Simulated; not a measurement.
# Y4F6S4N2H8, RPBE: a self-consistent calculation at fixed positions

Program: an electronic-structure code (development build), plane waves with its own PAW datasets. The cell is a stack of two films. It was generated, and needn't be a real material.

## Input

Lengths are in Å, energies in eV and positions fractional. Keys for the starting density, mixing and convergence are left out.

```yaml
crystal:
  lattice:
    - [4.209758, 0.001709, 0.003018]
    - [-2.106358, -3.54142, 0.022825]
    - [0.017073, -0.158941, 23.498445]
  atoms:
    - { symbol: "Y", position: [0.116282, 0.757406, 0.055717] }
    - { symbol: "Y", position: [0.765584, 0.063171, 0.368333] }
    - { symbol: F, position: [0.103831, 0.744063, 0.368155] }
    - { symbol: F, position: [0.757336, 0.056088, 0.052187] }
    - { symbol: S, position: [0.101114, 0.737264, 0.579189] }
    - { symbol: S, position: [0.78309, 0.066992, 0.265132] }
    - { symbol: S, position: [0.116519, 0.740342, 0.156875] }
    - { symbol: S, position: [0.776895, 0.07012, 0.472102] }
    - { symbol: F, position: [0.439997, 0.405322, 0.051949] }
    - { symbol: F, position: [0.447056, 0.416178, 0.368884] }
    - { symbol: "Y", position: [0.444496, 0.412039, 0.52651] }
    - { symbol: "Y", position: [0.441747, 0.414384, 0.210853] }
    - { symbol: "N", position: [0.814228, 0.158284, 0.895173] }
    - { symbol: "N", position: [0.461377, 0.481493, 0.733178] }
    - { symbol: H, position: [0.7962, 0.146932, 0.847478] }
    - { symbol: H, position: [0.454751, 0.474776, 0.690508] }
    - { symbol: H, position: [0.673183, 0.257213, 0.910764] }
    - { symbol: H, position: [0.583343, 0.717764, 0.748074] }
    - { symbol: H, position: [0.046061, 0.276303, 0.913336] }
    - { symbol: H, position: [0.588615, 0.365633, 0.748389] }
    - { symbol: H, position: [0.666329, 0.903044, 0.914056] }
    - { symbol: H, position: [0.219942, 0.349148, 0.749933] }
    - { symbol: F, position: [0.804563, 0.147629, 0.77554] }
    - { symbol: F, position: [0.47085, 0.489404, 0.93778] }
kpoints:
  mp_grid: { grid: [5, 5, 1], shift: [0.5, 0.5, 0.0] }
magnetization:
  spin_polarized: false
scf:
  occupations: { method: gaussian, width: 0.0118 }
  lower_state_search: "off"
hamiltonian:
  pseudopotentials: { kind: paw }
  xc: rpbe
basis:
  ecutwfc: 420
```

## Result

- Free energy: -24830.2947 eV per cell, -1034.5956 eV per atom (its zero depends on the PAW datasets)
- Energy extrapolated to zero smearing: -24830.2947 eV per cell
- Valence electrons: 128
- k-points at the start of the run: 13
- Spin: not polarised

Electrons near each atom are the smooth valence density's integral over a sphere (radii in Å: Y 1.40, F 0.96, S 1.32, N 1.02, H 0.66). The spheres may overlap, only waves up to 11 Å⁻¹ are summed, and the values aren't ionic charges.

| Atom | Electrons |
|---|---|
| Y 1 | 8.83 |
| Y 2 | 8.97 |
| F 3 | 6.74 |
| F 4 | 6.74 |
| S 5 | 5.40 |
| S 6 | 5.57 |
| S 7 | 5.61 |
| S 8 | 5.58 |
| F 9 | 6.74 |
| F 10 | 6.74 |
| Y 11 | 8.87 |
| Y 12 | 8.86 |
| N 13 | 5.82 |
| N 14 | 5.98 |
| H 15 | 0.77 |
| H 16 | 0.96 |
| H 17 | 1.11 |
| H 18 | 1.20 |
| H 19 | 1.12 |
| H 20 | 1.10 |
| H 21 | 1.00 |
| H 22 | 1.09 |
| F 23 | 6.72 |
| F 24 | 6.72 |

Long-wave Fourier components of the smooth valence density, as its integral over the cell times exp(-iG·r), in electrons:

| h k l | d, Å | Re | Im |
|---|---|---|---|
| 0 0 1 | 23.497 | 3.79 | -20.4 |
| 0 0 2 | 11.748 | 10.5 | 7.25 |
| 0 0 3 | 7.832 | 5.71 | -15.2 |
| 0 0 4 | 5.874 | 3.56 | -13.5 |
| 0 0 5 | 4.699 | 3.69 | 15.4 |
| 0 0 6 | 3.916 | -19.1 | -38.7 |
| 1 -1 0 | 3.620 | 11.2 | 10.6 |
| 1 0 0 | 3.617 | -13.4 | 7.14 |
| 1 -1 -1 | 3.581 | 5.92 | 3.49 |
| 1 0 1 | 3.579 | -6.90 | 0.49 |
| 1 -1 1 | 3.575 | -7.35 | 2.30 |
| 1 0 -1 | 3.571 | 4.65 | 2.84 |
| 0 1 0 | 3.540 | -8.27 | -11.8 |
| 0 1 1 | 3.508 | 5.67 | -3.84 |

This state isn't known to be the ground state.
